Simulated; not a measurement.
# IrYbZr3Se3, r2SCAN +U: a self-consistent calculation at fixed positions

Program: an electronic-structure code (development build), plane waves with its own PAW datasets. The cell is a stack of two films. It was generated, and needn't be a real material.

## Input

Lengths are in Å, energies in eV and positions fractional. Keys for the starting density, mixing and convergence are left out.

```yaml
crystal:
  lattice:
    - [3.42116, -0.033927, -0.007613]
    - [0.033927, -3.5282, 0.058058]
    - [-0.032457, -0.247512, 14.703671]
  atoms:
    - { symbol: Ir, position: [0.000763, 0.204952, 0.082917], spin: 1.0 }
    - { symbol: Yb, position: [0.445188, 0.647082, 0.173034], spin: -1.0 }
    - { symbol: Zr, position: [0.851038, 0.773789, 0.444333], spin: 0.0 }
    - { symbol: Zr, position: [0.782483, 0.777553, 0.688113], spin: 0.0 }
    - { symbol: Zr, position: [0.922607, 0.758495, 0.931749], spin: 0.0 }
    - { symbol: Se, position: [0.240521, 0.365074, 0.31995], spin: 0.0 }
    - { symbol: Se, position: [0.335424, 0.301468, 0.572378], spin: 0.0 }
    - { symbol: Se, position: [0.381897, 0.269643, 0.814576], spin: 0.0 }
kpoints:
  mp_grid: { grid: [5, 5, 2], shift: [0.0, 0.5, 0.0] }
magnetization:
  spin_polarized: true
scf:
  occupations: { method: fermi_dirac, width: 0.1232 }
hamiltonian:
  pseudopotentials: { kind: paw }
  xc: r2scan
  hubbard:
    projectors: all-electron-ortho-atomic
    sites: [{ species: Yb, l: f, u_eff: 3.52 }]
total_charge: 1
basis:
  ecutwfc: 500
```

## Result

- Free energy: -54793.9001 eV per cell, -6849.2375 eV per atom (its zero depends on the PAW datasets)
- Energy extrapolated to zero smearing: -54793.7660 eV per cell
- Valence electrons: 124
- k-points at the start of the run: 26
- Spin: collinear
- Total spin moment of the cell: about -0.4 μB

Electrons near each atom are the smooth valence density's integral over a sphere (radii in Å: Ir 1.40, Yb 1.40, Zr 1.40, Se 1.40). The spheres may overlap, only waves up to 11 Å⁻¹ are summed, and the values aren't ionic charges. The spin moments are the program's own, from other spheres that don't overlap.

| Atom | Electrons | Spin moment, μB |
|---|---|---|
| Ir 1 | 15.97 | -0.01 |
| Yb 2 | 22.21 | -0.75 |
| Zr 3 | 9.73 | -0.12 |
| Zr 4 | 9.78 | 0.02 |
| Zr 5 | 9.74 | 0.25 |
| Se 6 | 15.17 | 0.00 |
| Se 7 | 15.07 | 0.01 |
| Se 8 | 15.09 | 0.00 |

Eigenvalues of the Hubbard occupation matrices (spin up; spin down):

- Yb 2 4f: 0.26 1.00 1.00 1.00 1.00 1.00 1.00; 1.00 1.00 1.00 1.00 1.00 1.00 1.00

Long-wave Fourier components of the smooth valence density, as its integral over the cell times exp(-iG·r), in electrons:

| h k l | d, Å | Re | Im |
|---|---|---|---|
| 0 0 1 | 14.697 | 6.03 | -10.4 |
| 0 0 2 | 7.349 | -7.97 | -13.9 |
| 0 0 3 | 4.899 | -16.1 | -2.12 |
| 0 0 4 | 3.674 | -18.0 | -8.22 |
| 0 1 0 | 3.526 | -18.3 | -8.56 |
| 0 1 1 | 3.455 | 10.9 | 16.5 |
| 1 0 0 | 3.421 | -8.11 | -20.9 |
| 0 1 -1 | 3.403 | -5.07 | -9.15 |
| 1 0 -1 | 3.335 | 14.3 | 3.35 |
| 1 0 1 | 3.328 | -4.87 | 3.57 |
| 0 1 2 | 3.221 | 15.3 | 0.15 |
| 0 1 -2 | 3.139 | 6.61 | -3.75 |
| 1 0 -2 | 3.107 | 20.5 | 2.35 |
| 1 0 2 | 3.095 | 22.0 | 19.5 |

This state isn't known to be the ground state.
